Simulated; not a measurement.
# Fe4Ni6W2, PBEsol: a self-consistent calculation at fixed positions

Program: an electronic-structure code (development build), plane waves with its own PAW datasets. The cell is a stack of two films. It was generated, and needn't be a real material.

## Input

Lengths are in Å, energies in eV and positions fractional. Keys for the starting density, mixing and convergence are left out.

```yaml
crystal:
  lattice:
    - [2.689653, -0.00446, 0.032515]
    - [0.006996, -4.195734, -0.028169]
    - [0.15883, 0.087716, 13.424412]
  atoms:
    - { symbol: Fe, position: [0.636549, 0.828824, 0.060841] }
    - { symbol: Fe, position: [0.755015, 0.500647, 0.231097] }
    - { symbol: Fe, position: [0.692699, 0.207116, 0.376108] }
    - { symbol: Fe, position: [0.681212, 0.877125, 0.521093] }
    - { symbol: Ni, position: [0.19472, 0.378033, 0.076698] }
    - { symbol: Ni, position: [0.204175, 0.94753, 0.23483] }
    - { symbol: Ni, position: [0.199598, 0.698983, 0.369317] }
    - { symbol: Ni, position: [0.140631, 0.309528, 0.516455] }
    - { symbol: Ni, position: [0.112093, 0.63875, 0.880038] }
    - { symbol: Ni, position: [0.256314, 0.135699, 0.648337] }
    - { symbol: W, position: [0.741079, 0.676128, 0.710666] }
    - { symbol: W, position: [0.600377, 0.156365, 0.869609] }
kpoints:
  mp_grid: { grid: [7, 4, 2], shift: [0.0, 0.0, 0.0] }
magnetization:
  spin_polarized: false
scf:
  occupations: { method: fermi_dirac }
  lower_state_search: "off"
hamiltonian:
  pseudopotentials: { kind: paw }
  xc: pbesol
basis:
  ecutwfc: 420
```

## Result

- Free energy: -73131.1901 eV per cell, -6094.2658 eV per atom (its zero depends on the PAW datasets)
- Energy extrapolated to zero smearing: -73130.7932 eV per cell
- Valence electrons: 200
- k-points at the start of the run: 30
- Spin: not polarised

Electrons near each atom are the smooth valence density's integral over a sphere (radii in Å: Fe 1.40, Ni 1.38, W 1.40). The spheres may overlap, only waves up to 11 Å⁻¹ are summed, and the values aren't ionic charges.

| Atom | Electrons |
|---|---|
| Fe 1 | 15.62 |
| Fe 2 | 16.04 |
| Fe 3 | 16.11 |
| Fe 4 | 16.14 |
| Ni 5 | 17.71 |
| Ni 6 | 18.06 |
| Ni 7 | 18.20 |
| Ni 8 | 18.49 |
| Ni 9 | 18.14 |
| Ni 10 | 18.45 |
| W 11 | 12.49 |
| W 12 | 12.46 |

Long-wave Fourier components of the smooth valence density, as its integral over the cell times exp(-iG·r), in electrons:

| h k l | d, Å | Re | Im |
|---|---|---|---|
| 0 0 1 | 13.421 | -14.3 | -18.1 |
| 0 0 2 | 6.710 | 3.87 | 0.53 |
| 0 0 3 | 4.473 | -3.73 | 6.57 |
| 0 1 0 | 4.195 | 0.39 | 3.63 |
| 0 1 -1 | 4.020 | -20.7 | 9.58 |
| 0 1 1 | 3.989 | -10.5 | 18.1 |
| 0 1 -2 | 3.579 | 13.3 | -1.52 |
| 0 1 2 | 3.536 | -12.7 | -20.7 |
| 0 0 4 | 3.355 | -12.9 | -12.8 |
| 0 1 -3 | 3.081 | 5.23 | -8.14 |
| 0 1 3 | 3.040 | 6.59 | 11.7 |
| 1 0 0 | 2.689 | 9.11 | -19.2 |
| 0 0 5 | 2.684 | -25.1 | -31.6 |
| 1 0 1 | 2.649 | -1.01 | -0.24 |

This state isn't known to be the ground state.
